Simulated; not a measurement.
# Ca2Co2Ga3Ir, PBE: a self-consistent calculation at fixed positions

Program: an electronic-structure code (development build), plane waves with its own PAW datasets. The cell is a crystal's, with a point defect. It was generated, and needn't be a real material.

## Input

Lengths are in Å, energies in eV and positions fractional. Keys for the starting density, mixing and convergence are left out.

```yaml
crystal:
  lattice:
    - [4.044278, 0.015109, -0.012203]
    - [2.002844, -5.242233, 0.036911]
    - [0.020928, 0.057764, -6.855167]
  atoms:
    - { symbol: Ca, position: [0.461797, 0.138961, 0.232749] }
    - { symbol: Ca, position: [0.640537, 0.899762, 0.715469] }
    - { symbol: Co, position: [0.327953, 0.410593, 0.746265] }
    - { symbol: Co, position: [0.647941, 0.556187, 0.243226] }
    - { symbol: Ga, position: [0.161417, 0.625942, 0.419996] }
    - { symbol: Ga, position: [0.771267, 0.35428, 0.964742] }
    - { symbol: Ga, position: [0.832763, 0.370122, 0.584092] }
    - { symbol: Ir, position: [0.183598, 0.627561, 0.09331] }
kpoints:
  mp_grid: { grid: [5, 4, 3], shift: [0.0, 0.0, 0.5] }
magnetization:
  spin_polarized: false
scf:
  occupations: { method: gaussian, width: 0.0781 }
  lower_state_search: "off"
hamiltonian:
  pseudopotentials: { kind: paw }
  xc: pbe
basis:
  ecutwfc: 420
```

## Result

- Free energy: -37169.8258 eV per cell, -4646.2282 eV per atom (its zero depends on the PAW datasets)
- Energy extrapolated to zero smearing: -37169.8193 eV per cell
- Valence electrons: 110
- k-points at the start of the run: 31
- Spin: not polarised

Electrons near each atom are the smooth valence density's integral over a sphere (radii in Å: Ca 1.40, Co 1.39, Ga 1.40, Ir 1.40). The spheres may overlap, only waves up to 11 Å⁻¹ are summed, and the values aren't ionic charges.

| Atom | Electrons |
|---|---|
| Ca 1 | 8.61 |
| Ca 2 | 8.49 |
| Co 3 | 16.94 |
| Co 4 | 17.77 |
| Ga 5 | 12.68 |
| Ga 6 | 12.52 |
| Ga 7 | 12.36 |
| Ir 8 | 16.46 |

Long-wave Fourier components of the smooth valence density, as its integral over the cell times exp(-iG·r), in electrons:

| h k l | d, Å | Re | Im |
|---|---|---|---|
| 0 0 1 | 6.854 | 2.96 | -5.68 |
| 0 1 0 | 5.249 | -48.4 | -3.36 |
| 0 1 -1 | 4.201 | -19.6 | -7.38 |
| 0 1 1 | 4.135 | 15.7 | 4.19 |
| 1 0 0 | 3.783 | -9.03 | 1.65 |
| 1 1 0 | 3.765 | 8.27 | 10.3 |
| 0 0 2 | 3.427 | -15.6 | -12.3 |
| 1 0 1 | 3.329 | -3.08 | 2.02 |
| 1 1 -1 | 3.300 | 14.2 | 6.77 |
| 1 1 1 | 3.299 | -1.13 | -5.32 |
| 1 0 -1 | 3.296 | -4.26 | -1.09 |
| 0 1 -2 | 2.892 | 2.05 | -2.85 |
| 0 1 2 | 2.848 | -0.30 | 2.69 |
| 1 -1 0 | 2.656 | -14.3 | -1.46 |

This state isn't known to be the ground state.
